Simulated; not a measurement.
# Ge2W, r2SCAN: a self-consistent calculation at fixed positions

Program: an electronic-structure code (development build), plane waves with its own PAW datasets. The cell is a known structure type with other elements put in, at an estimated volume. It was generated, and needn't be a real material.

## Input

Lengths are in Å, energies in eV and positions fractional. Keys for the starting density, mixing and convergence are left out.

```yaml
crystal:
  lattice:
    - [0.0, 3.36256186, 0.0]
    - [3.36256186, 0.0, 0.0]
    - [1.68128144, 1.68128144, -4.09616806]
  atoms:
    - { symbol: Ge, position: [0.3347, 0.3347, 0.3306] }
    - { symbol: Ge, position: [0.6653, 0.6653, 0.6694] }
    - { symbol: W, position: [0.0, 0.0, 0.0] }
kpoints:
  mp_grid: { grid: [6, 6, 5], shift: [0.0, 0.0, 0.5] }
magnetization:
  spin_polarized: false
scf:
  occupations: { method: fermi_dirac }
  lower_state_search: "off"
hamiltonian:
  pseudopotentials: { kind: paw }
  xc: r2scan
basis:
  ecutwfc: 500
```

## Result

- Free energy: -19002.7099 eV per cell, -6334.2366 eV per atom (its zero depends on the PAW datasets)
- Energy extrapolated to zero smearing: -19002.6978 eV per cell
- Valence electrons: 42
- k-points at the start of the run: 55
- Spin: not polarised

Electrons near each atom are the smooth valence density's integral over a sphere (radii in Å: Ge 1.40, W 1.40). The spheres may overlap, only waves up to 11 Å⁻¹ are summed, and the values aren't ionic charges.

| Atom | Electrons |
|---|---|
| Ge 1 | 13.27 |
| Ge 2 | 13.27 |
| W 3 | 12.54 |

Long-wave Fourier components of the smooth valence density, as its integral over the cell times exp(-iG·r), in electrons:

| h k l | d, Å | Re | Im |
|---|---|---|---|
| 0 0 1 | 4.096 | -1.14 | 0.00 |
| 0 1 0 | 3.111 | -2.35 | 0.00 |
| 0 1 1 | 3.111 | -2.35 | 0.00 |
| 1 0 0 | 3.111 | -2.35 | 0.00 |
| 1 0 1 | 3.111 | -2.35 | 0.00 |
| 1 1 1 | 2.378 | 22.0 | 0.00 |
| 1 -1 0 | 2.378 | 22.0 | 0.00 |
| 0 1 2 | 2.120 | 19.5 | 0.00 |
| 0 1 -1 | 2.120 | 19.5 | 0.00 |
| 1 0 2 | 2.120 | 19.5 | 0.00 |
| 1 0 -1 | 2.120 | 19.5 | 0.00 |
| 1 1 0 | 2.056 | -3.15 | 0.00 |
| 1 1 2 | 2.056 | -3.15 | 0.00 |
| 1 -1 1 | 2.056 | -3.15 | 0.00 |

This state isn't known to be the ground state.
